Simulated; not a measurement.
# N2, PBE: a self-consistent calculation at fixed positions

Program: an electronic-structure code (development build), plane waves with its own PAW datasets. The system is an isolated atom, molecule or cluster in a periodic box.

## Input

Lengths are in Å, energies in eV and positions fractional. Keys for the starting density, mixing and convergence are left out.

```yaml
crystal:
  lattice:
    - [10.551274, 0.0, 0.0]
    - [0.0, 7.210808, 0.0]
    - [0.0, 0.0, 10.10499]
  atoms:
    - { symbol: "N", position: [0.632836, 0.795763, 0.603213] }
    - { symbol: "N", position: [0.552472, 0.876504, 0.470585] }
kpoints:
  mp_grid: { grid: [1, 1, 1], shift: [0.0, 0.0, 0.0] }
magnetization:
  spin_polarized: false
scf:
  occupations: { method: fermi_dirac }
  lower_state_search: "off"
hamiltonian:
  pseudopotentials: { kind: paw }
  xc: pbe
basis:
  ecutwfc: 420
```

## Result

- Free energy: -760.5774 eV per cell, -380.2887 eV per atom (its zero depends on the PAW datasets)
- Energy extrapolated to zero smearing: -760.5774 eV per cell
- Valence electrons: 10
- k-points at the start of the run: 1
- Spin: not polarised

Electrons near each atom are the smooth valence density's integral over a sphere (radii in Å: N 1.02). The spheres may overlap, only waves up to 11 Å⁻¹ are summed, and the values aren't ionic charges.

| Atom | Electrons |
|---|---|
| N 1 | 4.17 |
| N 2 | 4.17 |

Long-wave Fourier components of the smooth valence density, as its integral over the cell times exp(-iG·r), in electrons:

| h k l | d, Å | Re | Im |
|---|---|---|---|
| 1 0 0 | 10.551 | -7.76 | 5.11 |
| 0 0 1 | 10.105 | -8.51 | 2.01 |
| 1 0 1 | 7.298 | 4.95 | -5.24 |
| 1 0 -1 | 7.298 | 8.50 | -3.11 |
| 0 1 0 | 7.211 | 4.57 | 7.60 |
| 1 1 0 | 5.953 | -7.94 | -3.81 |
| 1 -1 0 | 5.953 | 0.32 | 7.70 |
| 0 1 1 | 5.870 | -6.04 | -6.19 |
| 0 1 -1 | 5.870 | -2.09 | -6.55 |
| 2 0 0 | 5.276 | 2.94 | -6.84 |
| 1 1 1 | 5.129 | 7.53 | 1.65 |
| 1 1 -1 | 5.129 | 6.00 | 4.84 |
| 1 -1 1 | 5.129 | -1.37 | -4.91 |
| 1 -1 -1 | 5.129 | 1.59 | -8.24 |

This state isn't known to be the ground state.
